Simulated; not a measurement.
# Be2P2Li2, PBE: a self-consistent calculation at fixed positions

Program: an electronic-structure code (development build), plane waves with its own PAW datasets. The cell is a crystal's, with a point defect. It was generated, and needn't be a real material.

## Input

Lengths are in Å, energies in eV and positions fractional. Keys for the starting density, mixing and convergence are left out.

```yaml
crystal:
  lattice:
    - [3.62473, 0.025522, 0.005597]
    - [0.025522, 3.59683, -0.006143]
    - [0.009333, -0.010244, 6.065077]
  atoms:
    - { symbol: Be, position: [0.981583, 0.026104, 0.018808] }
    - { symbol: P, position: [0.519398, 0.487003, 0.005406] }
    - { symbol: Li, position: [0.461887, 0.977385, 0.66236] }
    - { symbol: Li, position: [0.96117, 0.531946, 0.348692] }
    - { symbol: P, position: [0.54757, 0.977053, 0.211434] }
    - { symbol: Be, position: [0.072561, 0.519107, 0.807754] }
kpoints:
  mp_grid: { grid: [5, 5, 3], shift: [0.5, 0.0, 0.0] }
magnetization:
  spin_polarized: false
scf:
  occupations: { method: fermi_dirac }
  lower_state_search: "off"
hamiltonian:
  pseudopotentials: { kind: paw }
  xc: pbe
basis:
  ecutwfc: 420
```

## Result

- Free energy: -2105.1846 eV per cell, -350.8641 eV per atom (its zero depends on the PAW datasets)
- Energy extrapolated to zero smearing: -2105.1513 eV per cell
- Valence electrons: 20
- k-points at the start of the run: 38
- Spin: not polarised

Electrons near each atom are the smooth valence density's integral over a sphere (radii in Å: Be 1.31, P 1.39, Li 1.40). The spheres may overlap, only waves up to 11 Å⁻¹ are summed, and the values aren't ionic charges.

| Atom | Electrons |
|---|---|
| Be 1 | 2.38 |
| P 2 | 5.08 |
| Li 3 | 2.73 |
| Li 4 | 2.84 |
| P 5 | 5.08 |
| Be 6 | 2.16 |

Long-wave Fourier components of the smooth valence density, as the integral over the cell of the density times exp(-iG·r), in electrons:

| h k l | d, Å | Re | Im |
|---|---|---|---|
| 0 0 1 | 6.065 | 3.97 | -2.51 |
| 1 0 0 | 3.624 | -3.07 | 0.71 |
| 0 1 0 | 3.596 | 0.06 | 0.86 |
| 1 0 1 | 3.115 | 0.15 | -0.36 |
| 1 0 -1 | 3.107 | -3.21 | 1.01 |
| 0 1 -1 | 3.098 | -1.20 | -1.09 |
| 0 1 1 | 3.089 | -0.64 | 0.07 |
| 0 0 2 | 3.033 | -1.13 | -0.63 |
| 1 1 0 | 2.571 | -3.13 | -0.33 |
| 1 -1 0 | 2.535 | -3.02 | -0.35 |
| 1 1 -1 | 2.368 | 2.07 | -0.26 |
| 1 1 1 | 2.367 | 3.03 | 1.12 |
| 1 -1 1 | 2.343 | 2.30 | 0.85 |
| 1 -1 -1 | 2.335 | 2.54 | 0.23 |

This state isn't known to be the ground state.
